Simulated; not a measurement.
# CoSe2, a composed functional: a self-consistent calculation at fixed positions

Program: an electronic-structure code (development build), plane waves with its own PAW datasets. The cell is a known structure type with other elements put in, at an estimated volume. It was generated, and needn't be a real material.

## Input

Lengths are in Å, energies in eV and positions fractional. Keys for the starting density, mixing and convergence are left out.

```yaml
crystal:
  lattice:
    - [1.78458, 3.090981, 0.0]
    - [-1.78458, 3.090981, 0.0]
    - [0.0, 0.0, 5.74662]
  atoms:
    - { symbol: Co, position: [0.0, 0.0, 0.0], spin: 3.0 }
    - { symbol: Se, position: [0.3333, 0.3334, 0.249] }
    - { symbol: Se, position: [0.6667, 0.6666, 0.751] }
kpoints:
  mp_grid: { grid: [6, 6, 3], shift: [0, 0, 0] }
magnetization:
  spin_polarized: true
scf:
  occupations: { method: fermi_dirac }
hamiltonian:
  pseudopotentials: { kind: paw }
  xc: { preset: r2scan0, exx: 0.255 }
basis:
  ecutwfc: 500
```

## Result

- Free energy: -16084.0782 eV per cell, -5361.3594 eV per atom (its zero depends on the PAW datasets)
- Energy extrapolated to zero smearing: -16084.0716 eV per cell
- Valence electrons: 49
- k-points at the start of the run: 34
- Spin: collinear
- Total spin moment of the cell: about 1.0 μB

Electrons near each atom are the smooth valence density's integral over a sphere (radii in Å: Co 1.39, Se 1.40). The spheres may overlap, only waves up to 11 Å⁻¹ are summed, and the values aren't ionic charges. The spin moments are the program's own, from other spheres that don't overlap.

| Atom | Electrons | Spin moment, μB |
|---|---|---|
| Co 1 | 16.40 | 2.31 |
| Se 2 | 14.92 | -0.46 |
| Se 3 | 14.92 | -0.46 |

Long-wave Fourier components of the smooth valence density, as the integral over the cell of the density times exp(-iG·r), in electrons:

| h k l | d, Å | Re | Im |
|---|---|---|---|
| 0 0 1 | 5.747 | 15.5 | 0.00 |
| 0 1 0 | 3.091 | 1.57 | 0.00 |
| 1 1 0 | 3.091 | 1.58 | 0.00 |
| 1 0 0 | 3.091 | 1.58 | 0.00 |
| 0 0 2 | 2.873 | -8.79 | 0.00 |
| 0 1 1 | 2.722 | -5.83 | 0.00 |
| 0 1 -1 | 2.722 | 29.3 | 0.00 |
| 1 1 1 | 2.722 | 29.3 | 0.00 |
| 1 1 -1 | 2.722 | -5.84 | 0.00 |
| 1 0 1 | 2.722 | -5.84 | 0.00 |
| 1 0 -1 | 2.722 | 29.3 | 0.00 |
| 0 1 2 | 2.104 | 17.9 | 0.00 |
| 0 1 -2 | 2.104 | 18.3 | 0.00 |
| 1 0 2 | 2.104 | 17.9 | 0.00 |

This state isn't known to be the ground state.
